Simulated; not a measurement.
# SeBi2O2, r2SCAN: a self-consistent calculation at fixed positions

Program: an electronic-structure code (development build), plane waves with its own PAW datasets. The cell is a known structure type with other elements put in, at an estimated volume, with no exact symmetry. It was generated, and needn't be a real material.

## Input

Lengths are in Å, energies in eV and positions fractional. Keys for the starting density, mixing and convergence are left out.

```yaml
crystal:
  lattice:
    - [0.09201749, 3.9892314, -0.11742741]
    - [3.90474289, 0.09201749, 0.05298113]
    - [1.9152331, 2.22491419, -6.58021143]
  atoms:
    - { symbol: Se, position: [0.009119, 0.994584, 0.002415] }
    - { symbol: Bi, position: [0.365327, 0.339358, 0.287881] }
    - { symbol: Bi, position: [0.635613, 0.645114, 0.711603] }
    - { symbol: O, position: [0.501792, 0.994067, 0.001343] }
    - { symbol: O, position: [0.996181, 0.496517, 0.993981] }
kpoints:
  mp_grid: { grid: [5, 5, 3], shift: [0.5, 0.0, 0.5] }
magnetization:
  spin_polarized: false
scf:
  occupations: { method: fermi_dirac }
  lower_state_search: "off"
hamiltonian:
  pseudopotentials: { kind: paw }
  xc: r2scan
basis:
  ecutwfc: 500
```

## Result

- Free energy: -31431.1910 eV per cell, -6286.2382 eV per atom (its zero depends on the PAW datasets)
- Energy extrapolated to zero smearing: -31431.1573 eV per cell
- Valence electrons: 58
- k-points at the start of the run: 38
- Spin: not polarised

Electrons near each atom are the smooth valence density's integral over a sphere (radii in Å: Se 1.40, Bi 1.40, O 0.95). The spheres may overlap, only waves up to 11 Å⁻¹ are summed, and the values aren't ionic charges.

| Atom | Electrons |
|---|---|
| Se 1 | 15.50 |
| Bi 2 | 12.55 |
| Bi 3 | 12.54 |
| O 4 | 5.68 |
| O 5 | 5.71 |

Long-wave Fourier components of the smooth valence density, as the integral over the cell of the density times exp(-iG·r), in electrons:

| h k l | d, Å | Re | Im |
|---|---|---|---|
| 0 0 1 | 6.538 | 19.6 | -0.07 |
| 1 0 1 | 3.872 | 1.15 | -0.46 |
| 0 1 0 | 3.767 | 1.26 | -0.04 |
| 1 0 0 | 3.748 | -0.45 | -0.47 |
| 0 1 1 | 3.709 | -0.35 | -0.54 |
| 0 0 2 | 3.269 | 5.35 | -0.11 |
| 1 0 2 | 3.029 | 25.4 | -0.36 |
| 0 1 -1 | 2.948 | 24.8 | 1.47 |
| 0 1 2 | 2.866 | 23.6 | 0.40 |
| 1 0 -1 | 2.857 | 23.4 | -0.53 |
| 1 1 1 | 2.855 | 16.6 | -0.13 |
| 1 -1 0 | 2.722 | 15.6 | -1.45 |
| 1 1 2 | 2.637 | -1.36 | -1.21 |
| 1 1 0 | 2.596 | -1.30 | -0.65 |

This state isn't known to be the ground state.
